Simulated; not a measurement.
# Ge4Sc2, PBE: a self-consistent calculation at fixed positions

Program: an electronic-structure code (development build), plane waves with its own PAW datasets. The cell is a known structure type with other elements put in, then strained and with its atoms displaced. It was generated, and needn't be a real material.

## Input

Lengths are in Å, energies in eV and positions fractional. Keys for the starting density, mixing and convergence are left out.

```yaml
crystal:
  lattice:
    - [3.828371, 0.039426, 0.026727]
    - [1.836282, -7.684182, -0.061097]
    - [-0.026524, -0.037398, -3.832251]
  atoms:
    - { symbol: Ge, position: [0.737911, 0.460188, 0.784142] }
    - { symbol: Ge, position: [0.24437, 0.546011, 0.238882] }
    - { symbol: Sc, position: [0.093824, 0.784386, 0.773341] }
    - { symbol: Sc, position: [0.874162, 0.21491, 0.259684] }
    - { symbol: Ge, position: [0.408574, 0.107053, 0.787407] }
    - { symbol: Ge, position: [0.55788, 0.89705, 0.284177] }
kpoints:
  mp_grid: { grid: [5, 3, 5], shift: [0.5, 0.5, 0.0] }
magnetization:
  spin_polarized: false
scf:
  occupations: { method: gaussian, width: 0.0578 }
  lower_state_search: "off"
hamiltonian:
  pseudopotentials: { kind: paw }
  xc: pbe
basis:
  ecutwfc: 420
```

## Result

- Free energy: -21454.2549 eV per cell, -3575.7092 eV per atom (its zero depends on the PAW datasets)
- Energy extrapolated to zero smearing: -21454.2536 eV per cell
- Valence electrons: 78
- k-points at the start of the run: 38
- Spin: not polarised

Electrons near each atom are the smooth valence density's integral over a sphere (radii in Å: Ge 1.40, Sc 1.40). The spheres may overlap, only waves up to 11 Å⁻¹ are summed, and the values aren't ionic charges.

| Atom | Electrons |
|---|---|
| Ge 1 | 12.94 |
| Ge 2 | 12.96 |
| Sc 3 | 9.66 |
| Sc 4 | 9.65 |
| Ge 5 | 13.08 |
| Ge 6 | 13.08 |

Long-wave Fourier components of the smooth valence density, as its integral over the cell times exp(-iG·r), in electrons:

| h k l | d, Å | Re | Im |
|---|---|---|---|
| 0 1 0 | 7.702 | -0.24 | 0.23 |
| 0 2 0 | 3.851 | 10.3 | -0.94 |
| 0 0 1 | 3.831 | 3.98 | -0.34 |
| 1 0 0 | 3.732 | -8.12 | -0.90 |
| 1 1 0 | 3.697 | -3.21 | -0.52 |
| 0 1 1 | 3.457 | 1.71 | -1.94 |
| 0 1 -1 | 3.404 | -6.93 | -1.65 |
| 1 -1 0 | 3.099 | -19.1 | -1.94 |
| 1 2 0 | 3.039 | -28.6 | -1.78 |
| 0 2 1 | 2.743 | 4.88 | -3.13 |
| 1 0 -1 | 2.698 | 3.06 | -1.84 |
| 0 2 -1 | 2.690 | -1.47 | -2.64 |
| 1 1 -1 | 2.672 | -5.98 | 0.75 |
| 1 0 1 | 2.650 | -2.35 | -0.68 |

This state isn't known to be the ground state.
